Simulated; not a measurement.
# Cr2Se8P2, r2SCAN: a self-consistent calculation at fixed positions

Program: an electronic-structure code (development build), plane waves with its own PAW datasets. The cell is a known structure type with other elements put in, then strained and with its atoms displaced. It was generated, and needn't be a real material.

## Input

Lengths are in Å, energies in eV and positions fractional. Keys for the starting density, mixing and convergence are left out.

```yaml
crystal:
  lattice:
    - [5.587445, 3.782082, 0.135308]
    - [5.5685, -3.753691, 0.080049]
    - [0.08514, -0.046221, -6.389828]
  atoms:
    - { symbol: Cr, position: [0.536442, 0.453339, 0.960576] }
    - { symbol: Se, position: [0.895286, 0.384477, 0.853851] }
    - { symbol: Se, position: [0.625825, 0.101134, 0.138098] }
    - { symbol: Se, position: [0.366926, 0.854491, 0.820855] }
    - { symbol: Se, position: [0.139933, 0.646943, 0.173464] }
    - { symbol: Se, position: [0.671614, 0.613688, 0.318593] }
    - { symbol: Se, position: [0.404925, 0.325154, 0.688324] }
    - { symbol: Cr, position: [0.014776, 0.974775, 0.978738] }
    - { symbol: P, position: [0.532008, 0.019698, 0.813508] }
    - { symbol: P, position: [0.941219, 0.440642, 0.178841] }
    - { symbol: Se, position: [0.117098, 0.126609, 0.316176] }
    - { symbol: Se, position: [0.839143, 0.882109, 0.685281] }
kpoints:
  mp_grid: { grid: [3, 3, 3], shift: [0.5, 0.0, 0.0] }
magnetization:
  spin_polarized: false
scf:
  occupations: { method: fermi_dirac }
  lower_state_search: "off"
hamiltonian:
  pseudopotentials: { kind: paw }
  xc: r2scan
basis:
  ecutwfc: 500
```

## Result

- Free energy: -52106.5241 eV per cell, -4342.2103 eV per atom (its zero depends on the PAW datasets)
- Energy extrapolated to zero smearing: -52106.3084 eV per cell
- Valence electrons: 166
- k-points at the start of the run: 14
- Spin: not polarised

Electrons near each atom are the smooth valence density's integral over a sphere (radii in Å: Cr 1.40, Se 1.40, P 1.39). The spheres may overlap, only waves up to 11 Å⁻¹ are summed, and the values aren't ionic charges.

| Atom | Electrons |
|---|---|
| Cr 1 | 13.41 |
| Se 2 | 15.24 |
| Se 3 | 15.11 |
| Se 4 | 15.68 |
| Se 5 | 15.15 |
| Se 6 | 15.31 |
| Se 7 | 15.37 |
| Cr 8 | 13.41 |
| P 9 | 6.20 |
| P 10 | 5.57 |
| Se 11 | 15.13 |
| Se 12 | 15.25 |

Long-wave Fourier components of the smooth valence density, as its integral over the cell times exp(-iG·r), in electrons:

| h k l | d, Å | Re | Im |
|---|---|---|---|
| 0 0 1 | 6.390 | 35.8 | 5.74 |
| 1 0 0 | 6.259 | 0.51 | 8.31 |
| 0 1 0 | 6.230 | 4.85 | -2.73 |
| 1 1 0 | 5.579 | 12.6 | 0.34 |
| 1 0 -1 | 4.506 | 1.39 | 14.8 |
| 0 1 1 | 4.480 | 2.83 | 4.60 |
| 0 1 -1 | 4.441 | -2.63 | -8.32 |
| 1 0 1 | 4.438 | 0.49 | -12.1 |
| 1 1 -1 | 4.215 | 29.3 | 1.43 |
| 1 1 1 | 4.190 | 14.8 | 3.58 |
| 1 -1 0 | 3.768 | 12.2 | -11.0 |
| 2 1 0 | 3.342 | 0.49 | -19.9 |
| 1 2 0 | 3.328 | 1.66 | 12.9 |
| 1 -1 -1 | 3.266 | -25.7 | -5.03 |

This state isn't known to be the ground state.
